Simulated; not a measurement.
# Ce3Pd3Hg3, a composed functional: a self-consistent calculation at fixed positions

Program: an electronic-structure code (development build), plane waves with its own PAW datasets. The cell is a known structure type with other elements put in, at an estimated volume. It was generated, and needn't be a real material.

## Input

Lengths are in Å, energies in eV and positions fractional. Keys for the starting density, mixing and convergence are left out.

```yaml
crystal:
  lattice:
    - [3.932083, 6.810564, 0.0]
    - [-3.932083, 6.810564, 0.0]
    - [0.0, 0.0, 3.93157]
  atoms:
    - { symbol: Ce, position: [0.6, 0.4, 0.5] }
    - { symbol: Ce, position: [0.4, 0.0, 0.5] }
    - { symbol: Ce, position: [0.0, 0.6, 0.5] }
    - { symbol: Pd, position: [0.0, 0.0, 0.5] }
    - { symbol: Pd, position: [0.3333, 0.3334, 0.0] }
    - { symbol: Pd, position: [0.6667, 0.6666, 0.0] }
    - { symbol: Hg, position: [0.26, 0.74, 0.0] }
    - { symbol: Hg, position: [0.74, 0.0, 0.0] }
    - { symbol: Hg, position: [0.0, 0.26, 0.0] }
kpoints:
  mp_grid: { grid: [3, 3, 5], shift: [0.0, 0.0, 0.0] }
magnetization:
  spin_polarized: false
scf:
  occupations: { method: fermi_dirac }
  lower_state_search: standard
hamiltonian:
  pseudopotentials: { kind: paw }
  xc: { exchange: r2scan, correlation: pbesol }
basis:
  ecutwfc: 500
```

## Result

- Free energy: -82313.5705 eV per cell, -9145.9523 eV per atom (its zero depends on the PAW datasets)
- Energy extrapolated to zero smearing: -82313.2560 eV per cell
- Valence electrons: 150
- k-points at the start of the run: 12
- Spin: not polarised

Electrons near each atom are the smooth valence density's integral over a sphere (radii in Å: Ce 1.40, Pd 1.40, Hg 1.40). The spheres may overlap, only waves up to 11 Å⁻¹ are summed, and the values aren't ionic charges.

| Atom | Electrons |
|---|---|
| Ce 1 | 9.26 |
| Ce 2 | 9.26 |
| Ce 3 | 9.26 |
| Pd 4 | 17.33 |
| Pd 5 | 17.34 |
| Pd 6 | 17.34 |
| Hg 7 | 18.70 |
| Hg 8 | 18.70 |
| Hg 9 | 18.70 |

Long-wave Fourier components of the smooth valence density, as its integral over the cell times exp(-iG·r), in electrons:

| h k l | d, Å | Re | Im |
|---|---|---|---|
| 0 1 0 | 6.811 | 9.84 | 0.00 |
| 1 0 0 | 6.811 | 9.86 | 0.00 |
| 1 1 0 | 6.811 | 9.86 | 0.00 |
| 1 2 0 | 3.932 | 16.3 | 18.0 |
| 1 -1 0 | 3.932 | 16.3 | 18.0 |
| 2 1 0 | 3.932 | 16.3 | -18.0 |
| 0 0 1 | 3.932 | 39.4 | 0.00 |
| 0 2 0 | 3.405 | -4.68 | 0.00 |
| 2 0 0 | 3.405 | -4.70 | 0.00 |
| 2 2 0 | 3.405 | -4.70 | 0.00 |
| 0 1 1 | 3.405 | -10.3 | 0.00 |
| 0 1 -1 | 3.405 | -10.3 | 0.00 |
| 1 0 1 | 3.405 | -10.3 | 0.00 |
| 1 0 -1 | 3.405 | -10.3 | 0.00 |

This state isn't known to be the ground state.
